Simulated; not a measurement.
# Sn2Rh2Ru2, r2SCANh: a self-consistent calculation at fixed positions

Program: an electronic-structure code (development build), plane waves with its own PAW datasets. The cell is a known structure type with other elements put in, at an estimated volume. It was generated, and needn't be a real material.

## Input

Lengths are in Å, energies in eV and positions fractional. Keys for the starting density, mixing and convergence are left out.

```yaml
crystal:
  lattice:
    - [2.121857, 3.67516, 0.0]
    - [-2.121857, 3.67516, 0.0]
    - [0.0, 0.0, 5.364385]
  atoms:
    - { symbol: Sn, position: [0.3333, 0.3334, 0.25] }
    - { symbol: Sn, position: [0.6666, 0.6667, 0.75] }
    - { symbol: Rh, position: [0.3333, 0.3334, 0.75], spin: 1.0 }
    - { symbol: Rh, position: [0.6666, 0.6667, 0.25], spin: -1.0 }
    - { symbol: Ru, position: [0.0, 0.0, 0.0], spin: 2.0 }
    - { symbol: Ru, position: [0.0, 0.0, 0.5], spin: -2.0 }
kpoints:
  mp_grid: { grid: [3, 3, 2], shift: [0, 0, 0] }
magnetization:
  spin_polarized: true
scf:
  occupations: { method: fermi_dirac }
hamiltonian:
  pseudopotentials: { kind: paw }
  xc: r2scanh
basis:
  ecutwfc: 500
```

## Result

The hybrid ran on the mesh above. Its free energy and density were then corrected to a 5×5×4 mesh, by adding the change that an r2SCAN run showed between the two meshes.

- Free energy: -36685.8925 eV per cell, -6114.3154 eV per atom (its zero depends on the PAW datasets)
- Valence electrons: 94
- k-points at the start of the run: 10
- Spin: collinear
- Total spin moment of the cell: about -0.3 μB

Electrons near each atom are the smooth valence density's integral over a sphere (radii in Å: Sn 1.40, Rh 1.40, Ru 1.40). The spheres may overlap, only waves up to 11 Å⁻¹ are summed, and the values aren't ionic charges. The spin moments are the program's own, from other spheres that don't overlap.

| Atom | Electrons | Spin moment, μB |
|---|---|---|
| Sn 1 | 12.89 | 0.02 |
| Sn 2 | 12.89 | 0.02 |
| Rh 3 | 16.90 | 0.16 |
| Rh 4 | 16.90 | 0.16 |
| Ru 5 | 15.41 | -0.38 |
| Ru 6 | 15.41 | -0.38 |

Long-wave Fourier components of the smooth valence density, as its integral over the cell times exp(-iG·r), in electrons:

| h k l | d, Å | Re | Im |
|---|---|---|---|
| 0 1 0 | 3.675 | 0.77 | 0.01 |
| 1 0 0 | 3.675 | 0.77 | -0.01 |
| 1 1 0 | 3.675 | 0.78 | 0.00 |
| 0 1 1 | 3.032 | 4.57 | 0.00 |
| 0 1 -1 | 3.032 | -4.57 | 0.00 |
| 1 0 1 | 3.032 | 4.57 | 0.00 |
| 1 0 -1 | 3.032 | -4.57 | 0.00 |
| 1 1 1 | 3.032 | -4.56 | 0.00 |
| 1 1 -1 | 3.032 | 4.56 | 0.00 |
| 0 0 2 | 2.682 | -16.9 | 0.00 |
| 0 1 2 | 2.167 | 26.5 | 0.00 |
| 0 1 -2 | 2.167 | 26.5 | 0.00 |
| 1 0 2 | 2.167 | 26.5 | 0.00 |
| 1 0 -2 | 2.167 | 26.5 | 0.00 |

This state isn't known to be the ground state.
